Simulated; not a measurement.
# S4Zr2P2Co2MoB4, LDA: a self-consistent calculation at fixed positions

Program: an electronic-structure code (development build), plane waves with its own PAW datasets. The cell is a stack of two films. It was generated, and needn't be a real material.

## Input

Lengths are in Å, energies in eV and positions fractional. Keys for the starting density, mixing and convergence are left out.

```yaml
crystal:
  lattice:
    - [3.149175, 0.014781, 0.006415]
    - [-0.818807, -2.914804, 0.00381]
    - [0.047278, -0.04357, 23.156112]
  atoms:
    - { symbol: S, position: [0.426913, 0.883683, 0.527905] }
    - { symbol: S, position: [0.4285, 0.879835, 0.172593] }
    - { symbol: S, position: [0.41941, 0.893104, 0.657658] }
    - { symbol: S, position: [0.442011, 0.893121, 0.301926] }
    - { symbol: Zr, position: [0.074305, 0.201477, 0.586238] }
    - { symbol: Zr, position: [0.756842, 0.570694, 0.237132] }
    - { symbol: P, position: [0.454014, 0.909766, 0.412253] }
    - { symbol: P, position: [0.423849, 0.902805, 0.057054] }
    - { symbol: Co, position: [0.691385, 0.247053, 0.94922] }
    - { symbol: Co, position: [0.679642, 0.231513, 0.753767] }
    - { symbol: Mo, position: [0.666648, 0.691331, 0.849868] }
    - { symbol: B, position: [0.186793, 0.726476, 0.780854] }
    - { symbol: B, position: [0.173349, 0.768823, 0.920484] }
    - { symbol: B, position: [0.160447, 0.197035, 0.819819] }
    - { symbol: B, position: [0.200455, 0.222091, 0.882124] }
kpoints:
  mp_grid: { grid: [6, 6, 1], shift: [0.5, 0.5, 0.5] }
magnetization:
  spin_polarized: false
scf:
  occupations: { method: methfessel_paxton, width: 0.0361 }
  lower_state_search: "off"
hamiltonian:
  pseudopotentials: { kind: paw }
  xc: lda
basis:
  ecutwfc: 420
```

## Result

- Free energy: -28650.4949 eV per cell, -1910.0330 eV per atom (its zero depends on the PAW datasets)
- Energy extrapolated to zero smearing: -28650.4943 eV per cell
- Valence electrons: 118
- k-points at the start of the run: 18
- Spin: not polarised

Electrons near each atom are the smooth valence density's integral over a sphere (radii in Å: S 1.32, Zr 1.40, P 1.39, Co 1.39, Mo 1.40, B 1.15). The spheres may overlap, only waves up to 11 Å⁻¹ are summed, and the values aren't ionic charges.

| Atom | Electrons |
|---|---|
| S 1 | 5.81 |
| S 2 | 5.66 |
| S 3 | 5.53 |
| S 4 | 5.68 |
| Zr 5 | 10.88 |
| Zr 6 | 10.94 |
| P 7 | 3.88 |
| P 8 | 3.83 |
| Co 9 | 17.02 |
| Co 10 | 17.16 |
| Mo 11 | 13.96 |
| B 12 | 3.40 |
| B 13 | 3.39 |
| B 14 | 4.27 |
| B 15 | 4.32 |

Long-wave Fourier components of the smooth valence density, as its integral over the cell times exp(-iG·r), in electrons:

| h k l | d, Å | Re | Im |
|---|---|---|---|
| 0 0 1 | 23.156 | 14.2 | 27.5 |
| 0 0 2 | 11.578 | -15.0 | 12.7 |
| 0 0 3 | 7.719 | -9.15 | 22.8 |
| 0 0 4 | 5.789 | 10.3 | -0.36 |
| 0 0 5 | 4.631 | 9.79 | 12.8 |
| 0 0 6 | 3.859 | -20.4 | 5.97 |
| 0 0 7 | 3.308 | -3.47 | 0.84 |
| 1 0 0 | 3.028 | -18.5 | 22.3 |
| 1 0 1 | 3.004 | -17.0 | 14.5 |
| 1 0 -1 | 3.000 | 3.56 | 18.8 |
| 1 0 2 | 2.933 | -8.57 | -16.4 |
| 1 0 -2 | 2.926 | 18.2 | -3.26 |
| 0 1 0 | 2.911 | 6.29 | -12.6 |
| 0 0 8 | 2.894 | -0.05 | 8.05 |

This state isn't known to be the ground state.
